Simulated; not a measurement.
# Sc4Os6Si4, PBE: a self-consistent calculation at fixed positions

Program: an electronic-structure code (development build), plane waves with its own PAW datasets. The cell is a known structure type with other elements put in, then strained and with its atoms displaced. It was generated, and needn't be a real material.

## Input

Lengths are in Å, energies in eV and positions fractional. Keys for the starting density, mixing and convergence are left out.

```yaml
crystal:
  lattice:
    - [6.140383, -0.015161, -0.00704]
    - [-0.020728, 8.413886, -0.002634]
    - [-0.004472, -0.001224, 3.894626]
  atoms:
    - { symbol: Sc, position: [0.395369, 0.171035, 0.008608] }
    - { symbol: Sc, position: [0.599646, 0.834147, 0.998839] }
    - { symbol: Sc, position: [0.894279, 0.321005, 0.986126] }
    - { symbol: Sc, position: [0.109735, 0.673711, 0.000649] }
    - { symbol: Os, position: [0.190044, 0.413409, 0.483592] }
    - { symbol: Os, position: [0.802759, 0.587422, 0.508128] }
    - { symbol: Os, position: [0.690803, 0.084367, 0.493639] }
    - { symbol: Os, position: [0.303183, 0.912891, 0.490825] }
    - { symbol: Os, position: [0.995013, 0.008854, 0.999925] }
    - { symbol: Os, position: [0.497258, 0.499908, 0.001345] }
    - { symbol: Si, position: [0.069495, 0.142206, 0.499683] }
    - { symbol: Si, position: [0.9266, 0.851101, 0.497974] }
    - { symbol: Si, position: [0.571506, 0.341927, 0.500719] }
    - { symbol: Si, position: [0.418563, 0.653886, 0.501911] }
kpoints:
  mp_grid: { grid: [3, 2, 5], shift: [0.5, 0.5, 0.0] }
magnetization:
  spin_polarized: false
scf:
  occupations: { method: fermi_dirac }
  lower_state_search: "off"
hamiltonian:
  pseudopotentials: { kind: paw }
  xc: pbe
basis:
  ecutwfc: 420
```

## Result

- Free energy: -79398.6908 eV per cell, -5671.3351 eV per atom (its zero depends on the PAW datasets)
- Energy extrapolated to zero smearing: -79398.5067 eV per cell
- Valence electrons: 156
- k-points at the start of the run: 15
- Spin: not polarised

Electrons near each atom are the smooth valence density's integral over a sphere (radii in Å: Sc 1.40, Os 1.40, Si 1.40). The spheres may overlap, only waves up to 11 Å⁻¹ are summed, and the values aren't ionic charges.

| Atom | Electrons |
|---|---|
| Sc 1 | 9.94 |
| Sc 2 | 9.91 |
| Sc 3 | 9.92 |
| Sc 4 | 9.90 |
| Os 5 | 15.14 |
| Os 6 | 15.12 |
| Os 7 | 15.28 |
| Os 8 | 15.26 |
| Os 9 | 15.48 |
| Os 10 | 15.32 |
| Si 11 | 4.70 |
| Si 12 | 4.51 |
| Si 13 | 4.47 |
| Si 14 | 4.51 |

Long-wave Fourier components of the smooth valence density, as its integral over the cell times exp(-iG·r), in electrons:

| h k l | d, Å | Re | Im |
|---|---|---|---|
| 0 1 0 | 8.414 | 1.36 | -0.82 |
| 1 0 0 | 6.140 | -0.29 | -0.30 |
| 1 -1 0 | 4.972 | 2.06 | 1.77 |
| 1 1 0 | 4.948 | 3.54 | -0.11 |
| 0 2 0 | 4.207 | 24.9 | -1.33 |
| 0 0 1 | 3.895 | 0.54 | -1.51 |
| 0 1 -1 | 3.535 | 0.86 | -0.26 |
| 0 1 1 | 3.534 | -0.21 | -1.81 |
| 1 -2 0 | 3.478 | -18.2 | 1.52 |
| 1 2 0 | 3.462 | 17.0 | -0.59 |
| 1 0 -1 | 3.292 | 1.91 | -1.08 |
| 1 0 1 | 3.285 | -2.60 | 0.69 |
| 2 0 0 | 3.070 | -0.45 | -0.10 |
| 1 -1 -1 | 3.068 | 16.5 | 1.44 |

This state isn't known to be the ground state.
